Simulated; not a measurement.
# BrNAs7H4, r2SCAN: a self-consistent calculation at fixed positions

Program: an electronic-structure code (development build), plane waves with its own PAW datasets. The cell is a known structure type with other elements put in, then strained and with its atoms displaced. It was generated, and needn't be a real material.

## Input

Lengths are in Å, energies in eV and positions fractional. Keys for the starting density, mixing and convergence are left out.

```yaml
crystal:
  lattice:
    - [5.739846, 5.221745, -0.01136]
    - [5.7706, -5.255823, -0.002429]
    - [0.111084, 0.00393, -4.966899]
  atoms:
    - { symbol: Br, position: [0.098809, 0.104525, 0.581353] }
    - { symbol: "N", position: [0.421342, 0.423573, 0.779303] }
    - { symbol: As, position: [0.671868, 0.66773, 0.065542] }
    - { symbol: As, position: [0.58664, 0.876171, 0.140533] }
    - { symbol: As, position: [0.869156, 0.589042, 0.143681] }
    - { symbol: H, position: [0.45232, 0.925793, 0.056789] }
    - { symbol: H, position: [0.928244, 0.45277, 0.065307] }
    - { symbol: As, position: [0.714297, 0.002633, 0.297601] }
    - { symbol: As, position: [0.998813, 0.718112, 0.309295] }
    - { symbol: H, position: [0.652855, 0.163718, 0.355903] }
    - { symbol: H, position: [0.162981, 0.652896, 0.356765] }
    - { symbol: As, position: [0.921876, 0.922733, 0.384396] }
    - { symbol: As, position: [0.530155, 0.530086, 0.89843] }
kpoints:
  mp_grid: { grid: [3, 3, 4], shift: [0.0, 0.5, 0.0] }
magnetization:
  spin_polarized: false
scf:
  occupations: { method: fermi_dirac }
  lower_state_search: "off"
hamiltonian:
  pseudopotentials: { kind: paw }
  xc: r2scan
basis:
  ecutwfc: 500
```

## Result

- Free energy: -37231.2201 eV per cell, -2863.9400 eV per atom (its zero depends on the PAW datasets)
- Energy extrapolated to zero smearing: -37231.1520 eV per cell
- Valence electrons: 121
- k-points at the start of the run: 19
- Spin: not polarised

Electrons near each atom are the smooth valence density's integral over a sphere (radii in Å: Br 1.40, N 1.02, As 1.40, H 0.66). The spheres may overlap, only waves up to 11 Å⁻¹ are summed, and the values aren't ionic charges.

| Atom | Electrons |
|---|---|
| Br 1 | 6.16 |
| N 2 | 5.65 |
| As 3 | 18.94 |
| As 4 | 18.18 |
| As 5 | 18.57 |
| H 6 | 1.11 |
| H 7 | 1.05 |
| As 8 | 18.06 |
| As 9 | 17.95 |
| H 10 | 0.84 |
| H 11 | 0.82 |
| As 12 | 17.66 |
| As 13 | 16.72 |

Long-wave Fourier components of the smooth valence density, as its integral over the cell times exp(-iG·r), in electrons:

| h k l | d, Å | Re | Im |
|---|---|---|---|
| 0 1 0 | 7.770 | 1.62 | 45.8 |
| 1 0 0 | 7.724 | 1.20 | 46.7 |
| 1 1 0 | 5.754 | -14.9 | 13.2 |
| 1 -1 0 | 5.239 | 34.1 | -0.29 |
| 0 0 1 | 4.967 | 16.6 | -44.6 |
| 0 1 1 | 4.213 | 2.19 | -6.91 |
| 1 0 1 | 4.210 | 1.67 | -5.43 |
| 0 1 -1 | 4.157 | -61.9 | 35.6 |
| 1 0 -1 | 4.146 | -64.0 | 35.7 |
| 0 2 0 | 3.885 | 21.2 | -9.31 |
| 2 0 0 | 3.862 | 20.3 | -8.56 |
| 1 1 1 | 3.804 | 4.74 | 0.83 |
| 1 1 -1 | 3.717 | -36.8 | -56.7 |
| 1 2 0 | 3.609 | -6.26 | 2.73 |

This state isn't known to be the ground state.
